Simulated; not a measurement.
# Bi2C2O10, a composed functional: a self-consistent calculation at fixed positions

Program: an electronic-structure code (development build), plane waves with its own PAW datasets. The cell is a known structure type with other elements put in, then strained and with its atoms displaced. It was generated, and needn't be a real material.

## Input

Lengths are in Å, energies in eV and positions fractional. Keys for the starting density, mixing and convergence are left out.

```yaml
crystal:
  lattice:
    - [3.263602, 3.909971, -0.001684]
    - [3.381984, -4.01005, -0.181634]
    - [3.182905, -0.187342, -6.167749]
  atoms:
    - { symbol: Bi, position: [0.020633, 0.007407, 0.974535] }
    - { symbol: Bi, position: [0.99279, 0.989907, 0.485303] }
    - { symbol: C, position: [0.345267, 0.698071, 0.742085] }
    - { symbol: C, position: [0.640873, 0.304401, 0.257228] }
    - { symbol: O, position: [0.898353, 0.342428, 0.37638] }
    - { symbol: O, position: [0.695264, 0.122638, 0.121231] }
    - { symbol: O, position: [0.123852, 0.690311, 0.621486] }
    - { symbol: O, position: [0.314042, 0.87261, 0.869889] }
    - { symbol: O, position: [0.638277, 0.755347, 0.587513] }
    - { symbol: O, position: [0.264223, 0.363474, 0.906574] }
    - { symbol: O, position: [0.337349, 0.235941, 0.4401] }
    - { symbol: O, position: [0.739782, 0.598442, 0.127131] }
    - { symbol: O, position: [0.887672, 0.084867, 0.752915] }
    - { symbol: O, position: [0.086314, 0.895658, 0.258715] }
kpoints:
  mp_grid: { grid: [4, 4, 3], shift: [0.0, 0.5, 0.0] }
magnetization:
  spin_polarized: false
scf:
  occupations: { method: fermi_dirac }
  lower_state_search: "off"
hamiltonian:
  pseudopotentials: { kind: paw }
  xc: { exchange: { slater: 0.52, b88: 0.48 }, correlation: pbesol }
basis:
  ecutwfc: 420
```

## Result

- Free energy: -30495.1863 eV per cell, -2178.2276 eV per atom (its zero depends on the PAW datasets)
- Energy extrapolated to zero smearing: -30495.0199 eV per cell
- Valence electrons: 98
- k-points at the start of the run: 24
- Spin: not polarised

Electrons near each atom are the smooth valence density's integral over a sphere (radii in Å: Bi 1.40, C 1.06, O 0.95). The spheres may overlap, only waves up to 11 Å⁻¹ are summed, and the values aren't ionic charges.

| Atom | Electrons |
|---|---|
| Bi 1 | 14.32 |
| Bi 2 | 14.87 |
| C 3 | 4.17 |
| C 4 | 4.12 |
| O 5 | 5.55 |
| O 6 | 5.64 |
| O 7 | 5.75 |
| O 8 | 5.85 |
| O 9 | 5.90 |
| O 10 | 5.71 |
| O 11 | 5.72 |
| O 12 | 5.76 |
| O 13 | 5.82 |
| O 14 | 5.88 |

Long-wave Fourier components of the smooth valence density, as its integral over the cell times exp(-iG·r), in electrons:

| h k l | d, Å | Re | Im |
|---|---|---|---|
| 0 0 1 | 6.073 | -2.20 | 0.96 |
| 0 1 1 | 4.810 | -9.19 | 0.24 |
| 0 1 0 | 4.700 | 24.1 | 0.43 |
| 1 0 0 | 4.677 | 24.0 | -1.28 |
| 1 0 1 | 4.593 | 9.27 | -1.91 |
| 1 -1 0 | 3.956 | 16.7 | -1.52 |
| 1 -1 -1 | 3.385 | 12.8 | -0.45 |
| 1 1 1 | 3.323 | 1.91 | -0.32 |
| 1 -1 1 | 3.249 | -14.8 | 0.43 |
| 0 1 2 | 3.237 | 23.6 | 1.65 |
| 1 0 -1 | 3.190 | -13.9 | 0.38 |
| 0 1 -1 | 3.138 | 10.6 | -4.70 |
| 1 0 2 | 3.111 | 24.4 | 1.66 |
| 0 0 2 | 3.037 | 9.39 | 3.29 |

This state isn't known to be the ground state.
